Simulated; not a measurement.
# Al2InEr2Si2, r2SCAN: a self-consistent calculation at fixed positions

Program: an electronic-structure code (development build), plane waves with its own PAW datasets. The cell is a crystal's, with a point defect. It was generated, and needn't be a real material.

## Input

Lengths are in Å, energies in eV and positions fractional. Keys for the starting density, mixing and convergence are left out.

```yaml
crystal:
  lattice:
    - [0.032773, 4.16679, 0.0045]
    - [5.264792, -2.04226, 0.017558]
    - [1.248373, 0.00269, -6.771425]
  atoms:
    - { symbol: Al, position: [0.272094, 0.632203, 0.856646] }
    - { symbol: In, position: [0.6243, 0.312232, 0.146485] }
    - { symbol: Er, position: [0.650198, 0.255672, 0.634752] }
    - { symbol: Er, position: [0.377012, 0.781046, 0.304105] }
    - { symbol: Si, position: [0.104016, 0.19065, 0.353377] }
    - { symbol: Si, position: [0.016408, 0.814332, 0.603868] }
    - { symbol: Al, position: [0.94175, 0.94558, 0.017012] }
kpoints:
  mp_grid: { grid: [5, 4, 3], shift: [0.0, 0.5, 0.0] }
magnetization:
  spin_polarized: false
scf:
  occupations: { method: gaussian, width: 0.0313 }
  lower_state_search: standard
hamiltonian:
  pseudopotentials: { kind: paw }
  xc: r2scan
basis:
  ecutwfc: 500
```

## Result

- Free energy: -32164.8831 eV per cell, -4594.9833 eV per atom (its zero depends on the PAW datasets)
- Energy extrapolated to zero smearing: -32164.8625 eV per cell
- Valence electrons: 71
- k-points at the start of the run: 30
- Spin: not polarised

Electrons near each atom are the smooth valence density's integral over a sphere (radii in Å: Al 1.40, In 1.40, Er 1.40, Si 1.40). The spheres may overlap, only waves up to 11 Å⁻¹ are summed, and the values aren't ionic charges.

| Atom | Electrons |
|---|---|
| Al 1 | 1.97 |
| In 2 | 11.69 |
| Er 3 | 19.98 |
| Er 4 | 20.16 |
| Si 5 | 3.58 |
| Si 6 | 3.50 |
| Al 7 | 1.93 |

Long-wave Fourier components of the smooth valence density, as its integral over the cell times exp(-iG·r), in electrons:

| h k l | d, Å | Re | Im |
|---|---|---|---|
| 0 0 1 | 6.776 | -13.8 | -12.1 |
| 0 1 0 | 5.197 | 1.44 | -8.18 |
| 0 1 1 | 4.530 | 15.2 | -0.63 |
| 1 0 0 | 3.889 | -24.0 | 6.21 |
| 1 -1 0 | 3.846 | -27.9 | -9.25 |
| 0 1 -1 | 3.810 | -21.4 | 2.57 |
| 1 0 1 | 3.471 | -10.3 | 7.75 |
| 1 -1 -1 | 3.447 | -0.55 | -4.39 |
| 0 0 2 | 3.388 | -15.7 | -13.2 |
| 1 0 -1 | 3.282 | 19.7 | -8.76 |
| 1 -1 1 | 3.252 | 19.8 | 3.95 |
| 0 1 2 | 3.101 | -29.8 | -2.27 |
| 1 1 0 | 2.685 | 25.2 | -0.92 |
| 1 -2 0 | 2.643 | 20.1 | 2.22 |

This state isn't known to be the ground state.
